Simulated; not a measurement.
# Br4Se4, a composed functional: a self-consistent calculation at fixed positions

Program: an electronic-structure code (development build), plane waves with its own PAW datasets. The cell is a known structure type with other elements put in, then strained and with its atoms displaced. It was generated, and needn't be a real material.

## Input

Lengths are in Å, energies in eV and positions fractional. Keys for the starting density, mixing and convergence are left out.

```yaml
crystal:
  lattice:
    - [-14.434466, 0.325272, -0.262268]
    - [0.132822, -3.608253, 2.824744]
    - [-0.030851, 3.474139, 2.651175]
  atoms:
    - { symbol: Br, position: [0.847184, 0.984428, 0.059788] }
    - { symbol: Br, position: [0.16507, 0.098719, 0.962734] }
    - { symbol: Br, position: [0.64725, 0.428942, 0.578294] }
    - { symbol: Br, position: [0.330032, 0.540628, 0.431376] }
    - { symbol: Se, position: [0.943216, 0.222299, 0.45868] }
    - { symbol: Se, position: [0.031145, 0.360093, 0.160547] }
    - { symbol: Se, position: [0.544294, 0.68686, 0.942541] }
    - { symbol: Se, position: [0.449043, 0.899661, 0.653443] }
kpoints:
  mp_grid: { grid: [1, 2, 3], shift: [0, 0, 0] }
magnetization:
  spin_polarized: false
scf:
  occupations: { method: fermi_dirac, width: 0.0571 }
hamiltonian:
  pseudopotentials: { kind: paw }
  xc:
    exchange: pbe
    correlation: pbe
    exx: { coeff: 0.133, omega: 0.185 }
basis:
  ecutwfc: 420
```

## Result

The hybrid ran on the mesh above. Its free energy and density were then corrected to a 2×4×4 mesh, by adding the change that a PBE run showed between the two meshes.

- Free energy: -33014.9137 eV per cell, -4126.8642 eV per atom (its zero depends on the PAW datasets)
- Valence electrons: 92
- k-points at the start of the run: 4
- Spin: not polarised

Electrons near each atom are the smooth valence density's integral over a sphere (radii in Å: Br 1.40, Se 1.40). The spheres may overlap, only waves up to 11 Å⁻¹ are summed, and the values aren't ionic charges.

| Atom | Electrons |
|---|---|
| Br 1 | 6.16 |
| Br 2 | 6.02 |
| Br 3 | 6.08 |
| Br 4 | 6.03 |
| Se 5 | 15.47 |
| Se 6 | 15.44 |
| Se 7 | 14.99 |
| Se 8 | 14.96 |

Long-wave Fourier components of the smooth valence density, as its integral over the cell times exp(-iG·r), in electrons:

| h k l | d, Å | Re | Im |
|---|---|---|---|
| 1 0 0 | 14.416 | 0.07 | 0.96 |
| 2 0 0 | 7.208 | 39.2 | 4.65 |
| 3 0 0 | 4.805 | 0.73 | 6.43 |
| 0 1 0 | 4.429 | -0.89 | -6.17 |
| 1 -1 0 | 4.302 | -3.71 | 39.5 |
| 0 0 1 | 4.229 | -0.27 | 0.50 |
| 1 1 0 | 4.169 | -0.69 | -41.3 |
| 1 0 -1 | 4.059 | -0.96 | 28.4 |
| 1 0 1 | 4.057 | -0.81 | -28.3 |
| 2 -1 0 | 3.872 | -2.61 | 15.5 |
| 2 1 0 | 3.683 | -0.25 | 11.8 |
| 2 0 -1 | 3.649 | 1.31 | -19.6 |
| 2 0 1 | 3.647 | 0.56 | -19.3 |
| 4 0 0 | 3.604 | 9.23 | 3.58 |

This state isn't known to be the ground state.
